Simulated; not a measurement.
# Mo, a composed functional: a self-consistent calculation at fixed positions

Program: an electronic-structure code (development build), plane waves with its own PAW datasets. The system is an isolated atom, molecule or cluster in a periodic box.

## Input

Lengths are in Å, energies in eV and positions fractional. Keys for the starting density, mixing and convergence are left out.

```yaml
crystal:
  lattice:
    - [7.353117, 0.0, 0.0]
    - [0.0, 7.668321, 0.0]
    - [0.0, 0.0, 7.51624]
  atoms:
    - { symbol: Mo, position: [0.5, 0.5, 0.5], spin: 6.0 }
kpoints:
  mp_grid: { grid: [1, 1, 1], shift: [0.0, 0.0, 0.0] }
magnetization:
  spin_polarized: true
scf:
  occupations: { method: gaussian, width: 0.0192 }
hamiltonian:
  pseudopotentials: { kind: paw }
  xc:
    exchange: { pbe: { weight: 1.0, kappa: 0.935, mu: 0.1848 } }
    correlation: { pbe: { weight: 1.0, beta: 0.0724 } }
basis:
  ecutwfc: 420
```

## Result

- Free energy: -4925.9218 eV per cell, -4925.9218 eV per atom (its zero depends on the PAW datasets)
- Energy extrapolated to zero smearing: -4925.9218 eV per cell
- Valence electrons: 14
- k-points at the start of the run: 1
- Spin: collinear
- Total spin moment of the cell: about 6.0 μB

Electrons near each atom are the smooth valence density's integral over a sphere (radii in Å: Mo 1.40). The spheres may overlap, only waves up to 11 Å⁻¹ are summed, and the values aren't ionic charges. The spin moments are the program's own, from other spheres that don't overlap.

| Atom | Electrons | Spin moment, μB |
|---|---|---|
| Mo 1 | 12.22 | 5.93 |

Long-wave Fourier components of the smooth valence density, as its integral over the cell times exp(-iG·r), in electrons:

| h k l | d, Å | Re | Im |
|---|---|---|---|
| 0 1 0 | 7.668 | -12.5 | 0.00 |
| 0 0 1 | 7.516 | -12.5 | 0.00 |
| 1 0 0 | 7.353 | -12.4 | 0.00 |
| 0 1 1 | 5.368 | 11.3 | 0.00 |
| 0 1 -1 | 5.368 | 11.3 | 0.00 |
| 1 1 0 | 5.307 | 11.3 | 0.00 |
| 1 -1 0 | 5.307 | 11.3 | 0.00 |
| 1 0 1 | 5.256 | 11.2 | 0.00 |
| 1 0 -1 | 5.256 | 11.2 | 0.00 |
| 1 1 1 | 4.335 | -10.3 | 0.00 |
| 1 1 -1 | 4.335 | -10.3 | 0.00 |
| 1 -1 1 | 4.335 | -10.3 | 0.00 |
| 1 -1 -1 | 4.335 | -10.3 | 0.00 |
| 0 2 0 | 3.834 | 9.55 | 0.00 |

This state isn't known to be the ground state.
